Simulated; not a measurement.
# Cu4FeGe2Se7, PBE: a self-consistent calculation at fixed positions

Program: an electronic-structure code (development build), plane waves with its own PAW datasets. The cell is a known structure type with other elements put in, then strained and with its atoms displaced. It was generated, and needn't be a real material.

## Input

Lengths are in Å, energies in eV and positions fractional. Keys for the starting density, mixing and convergence are left out.

```yaml
crystal:
  lattice:
    - [0.001236, 5.529726, -0.011438]
    - [6.216278, -2.763509, 0.010913]
    - [1.323083, 0.017891, -8.733466]
  atoms:
    - { symbol: Cu, position: [0.86255, 0.258583, 0.074554] }
    - { symbol: Cu, position: [0.577882, 0.698607, 0.963989] }
    - { symbol: Cu, position: [0.404673, 0.384908, 0.380846] }
    - { symbol: Cu, position: [0.017802, 0.59304, 0.635624] }
    - { symbol: Fe, position: [0.737795, 0.994228, 0.509055] }
    - { symbol: Ge, position: [0.104208, 0.823716, 0.217087] }
    - { symbol: Ge, position: [0.301477, 0.140622, 0.785719] }
    - { symbol: Se, position: [0.953067, 0.972485, 0.985607] }
    - { symbol: Se, position: [0.529436, 0.153073, 0.276074] }
    - { symbol: Se, position: [0.401655, 0.844202, 0.725719] }
    - { symbol: Se, position: [0.249284, 0.562445, 0.167249] }
    - { symbol: Se, position: [0.66636, 0.450901, 0.835591] }
    - { symbol: Se, position: [0.837758, 0.719324, 0.4158] }
    - { symbol: Se, position: [0.148576, 0.31057, 0.594316] }
kpoints:
  mp_grid: { grid: [4, 3, 2], shift: [0.5, 0.0, 0.5] }
magnetization:
  spin_polarized: false
scf:
  occupations: { method: fermi_dirac }
  lower_state_search: "off"
hamiltonian:
  pseudopotentials: { kind: paw }
  xc: pbe
basis:
  ecutwfc: 420
```

## Result

- Free energy: -77854.5483 eV per cell, -5561.0392 eV per atom (its zero depends on the PAW datasets)
- Energy extrapolated to zero smearing: -77854.3608 eV per cell
- Valence electrons: 232
- k-points at the start of the run: 12
- Spin: not polarised

Electrons near each atom are the smooth valence density's integral over a sphere (radii in Å: Cu 1.40, Fe 1.40, Ge 1.40, Se 1.40). The spheres may overlap, only waves up to 11 Å⁻¹ are summed, and the values aren't ionic charges.

| Atom | Electrons |
|---|---|
| Cu 1 | 18.41 |
| Cu 2 | 18.82 |
| Cu 3 | 18.76 |
| Cu 4 | 18.66 |
| Fe 5 | 15.34 |
| Ge 6 | 13.26 |
| Ge 7 | 13.15 |
| Se 8 | 15.29 |
| Se 9 | 15.09 |
| Se 10 | 15.10 |
| Se 11 | 15.19 |
| Se 12 | 15.13 |
| Se 13 | 15.34 |
| Se 14 | 15.27 |

Long-wave Fourier components of the smooth valence density, as its integral over the cell times exp(-iG·r), in electrons:

| h k l | d, Å | Re | Im |
|---|---|---|---|
| 0 0 1 | 8.735 | -0.94 | 0.04 |
| 0 1 0 | 6.147 | -11.2 | 3.68 |
| 0 1 1 | 5.422 | -1.37 | 3.60 |
| 1 -1 0 | 5.043 | 9.90 | 3.03 |
| 1 0 0 | 5.043 | 0.35 | 2.31 |
| 0 1 -1 | 4.708 | 13.2 | 4.67 |
| 1 0 1 | 4.495 | -1.08 | 12.4 |
| 1 -1 -1 | 4.480 | -0.72 | 10.6 |
| 0 0 2 | 4.367 | 2.90 | -5.01 |
| 1 -1 1 | 4.263 | 1.26 | 7.34 |
| 1 0 -1 | 4.250 | -4.74 | 12.9 |
| 0 1 2 | 3.841 | 4.66 | 7.69 |
| 1 0 2 | 3.413 | 1.24 | -1.69 |
| 1 -1 -2 | 3.399 | 1.40 | -7.32 |

This state isn't known to be the ground state.
